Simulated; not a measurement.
# F6CaPbW, a composed functional: a self-consistent calculation at fixed positions

Program: an electronic-structure code (development build), plane waves with its own PAW datasets. The cell is a crystal's, with a point defect. It was generated, and needn't be a real material.

## Input

Lengths are in Å, energies in eV and positions fractional. Keys for the starting density, mixing and convergence are left out.

```yaml
crystal:
  lattice:
    - [-0.006677, 4.609579, 4.451438]
    - [4.419667, -0.060394, 4.505156]
    - [4.365191, 4.608821, -0.005919]
  atoms:
    - { symbol: F, position: [0.718049, 0.266378, 0.271013] }
    - { symbol: F, position: [0.229096, 0.732083, 0.255301] }
    - { symbol: F, position: [0.264517, 0.735881, 0.750415] }
    - { symbol: F, position: [0.751432, 0.242531, 0.76091] }
    - { symbol: F, position: [0.242411, 0.26616, 0.733125] }
    - { symbol: F, position: [0.722892, 0.768057, 0.241073] }
    - { symbol: Ca, position: [0.471699, 0.513972, 0.513716] }
    - { symbol: Pb, position: [0.995016, 0.009089, 0.995856] }
    - { symbol: W, position: [0.750759, 0.667597, 0.821833] }
kpoints:
  mp_grid: { grid: [4, 4, 4], shift: [0.5, 0.0, 0.0] }
magnetization:
  spin_polarized: false
scf:
  occupations: { method: gaussian, width: 0.0107 }
  lower_state_search: "off"
hamiltonian:
  pseudopotentials: { kind: paw }
  xc: { exchange: { slater: 0.52, rpbe: 0.48 }, correlation: vwn5 }
basis:
  ecutwfc: 420
```

## Result

- Free energy: -28744.2718 eV per cell, -3193.8080 eV per atom (its zero depends on the PAW datasets)
- Energy extrapolated to zero smearing: -28744.2710 eV per cell
- Valence electrons: 80
- k-points at the start of the run: 32
- Spin: not polarised

Electrons near each atom are the smooth valence density's integral over a sphere (radii in Å: F 0.96, Ca 1.40, Pb 1.40, W 1.40). The spheres may overlap, only waves up to 11 Å⁻¹ are summed, and the values aren't ionic charges.

| Atom | Electrons |
|---|---|
| F 1 | 6.67 |
| F 2 | 6.65 |
| F 3 | 6.71 |
| F 4 | 6.66 |
| F 5 | 6.69 |
| F 6 | 6.66 |
| Ca 7 | 8.81 |
| Pb 8 | 11.96 |
| W 9 | 11.62 |

Long-wave Fourier components of the smooth valence density, as its integral over the cell times exp(-iG·r), in electrons:

| h k l | d, Å | Re | Im |
|---|---|---|---|
| 0 1 0 | 5.263 | -3.91 | 9.27 |
| 1 0 0 | 5.180 | 1.40 | 9.38 |
| 0 0 1 | 5.178 | 6.77 | 10.5 |
| 1 1 1 | 5.172 | 4.67 | -10.5 |
| 1 0 1 | 4.639 | 21.2 | 7.90 |
| 1 1 0 | 4.481 | 21.2 | -2.12 |
| 0 1 1 | 4.395 | 20.1 | -1.25 |
| 0 1 -1 | 3.244 | 7.24 | 7.12 |
| 1 -1 0 | 3.212 | 9.05 | 0.34 |
| 2 1 1 | 3.202 | 10.6 | -1.72 |
| 1 1 2 | 3.169 | 9.62 | -0.88 |
| 1 2 1 | 3.155 | 8.52 | 5.72 |
| 1 0 -1 | 3.121 | 9.29 | 4.50 |
| 1 -1 1 | 2.798 | 5.22 | 3.81 |

This state isn't known to be the ground state.
